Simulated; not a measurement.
# PtMn3, r2SCAN +U: a self-consistent calculation at fixed positions

Program: an electronic-structure code (development build), plane waves with its own PAW datasets. The cell is a known structure type with other elements put in, at an estimated volume. It was generated, and needn't be a real material.

## Input

Lengths are in Å, energies in eV and positions fractional. Keys for the starting density, mixing and convergence are left out.

```yaml
crystal:
  lattice:
    - [3.745882, 0.0, 0.0]
    - [0.0, 3.745882, 0.0]
    - [0.0, 0.0, 3.745882]
  atoms:
    - { symbol: Pt, position: [0.0, 0.0, 0.0] }
    - { symbol: Mn, position: [0.0, 0.5, 0.5] }
    - { symbol: Mn, position: [0.5, 0.0, 0.5] }
    - { symbol: Mn, position: [0.5, 0.5, 0.0] }
kpoints:
  mp_grid: { grid: [5, 5, 5], shift: [0.0, 0.0, 0.0] }
magnetization:
  spin_polarized: false
scf:
  occupations: { method: fermi_dirac, width: 0.0353 }
  lower_state_search: "off"
hamiltonian:
  pseudopotentials: { kind: paw }
  xc: r2scan
  hubbard:
    projectors: all-electron-ortho-atomic
    sites: [{ species: Mn, l: d, u_eff: 3.6 }]
basis:
  ecutwfc: 500
```

## Result

- Free energy: -24235.3139 eV per cell, -6058.8285 eV per atom (its zero depends on the PAW datasets)
- Energy extrapolated to zero smearing: -24235.3040 eV per cell
- Valence electrons: 63
- k-points at the start of the run: 10
- Spin: not polarised

Electrons near each atom are the smooth valence density's integral over a sphere (radii in Å: Pt 1.40, Mn 1.40). The spheres may overlap, only waves up to 11 Å⁻¹ are summed, and the values aren't ionic charges.

| Atom | Electrons |
|---|---|
| Pt 1 | 17.32 |
| Mn 2 | 14.70 |
| Mn 3 | 14.70 |
| Mn 4 | 14.70 |

Eigenvalues of the Hubbard occupation matrices (for one spin):

- Mn 2 3d: 0.22 0.26 0.77 0.77 0.90
- Mn 3 3d: 0.22 0.26 0.77 0.77 0.90
- Mn 4 3d: 0.22 0.26 0.77 0.77 0.90

Long-wave Fourier components of the smooth valence density, as its integral over the cell times exp(-iG·r), in electrons:

| h k l | d, Å | Re | Im |
|---|---|---|---|
| 0 0 1 | 3.746 | 1.18 | 0.00 |
| 0 1 0 | 3.746 | 1.18 | 0.00 |
| 1 0 0 | 3.746 | 1.18 | 0.00 |
| 0 1 1 | 2.649 | 0.02 | 0.00 |
| 0 1 -1 | 2.649 | 0.02 | 0.00 |
| 1 0 1 | 2.649 | 0.02 | 0.00 |
| 1 0 -1 | 2.649 | 0.02 | 0.00 |
| 1 1 0 | 2.649 | 0.02 | 0.00 |
| 1 -1 0 | 2.649 | 0.02 | 0.00 |
| 1 1 1 | 2.163 | 31.4 | 0.00 |
| 1 1 -1 | 2.163 | 31.4 | 0.00 |
| 1 -1 1 | 2.163 | 31.4 | 0.00 |
| 1 -1 -1 | 2.163 | 31.4 | 0.00 |
| 0 0 2 | 1.873 | 26.5 | 0.00 |

A later search on this cell and these settings reached a state 147 meV per atom lower, so the state above isn't the ground state.
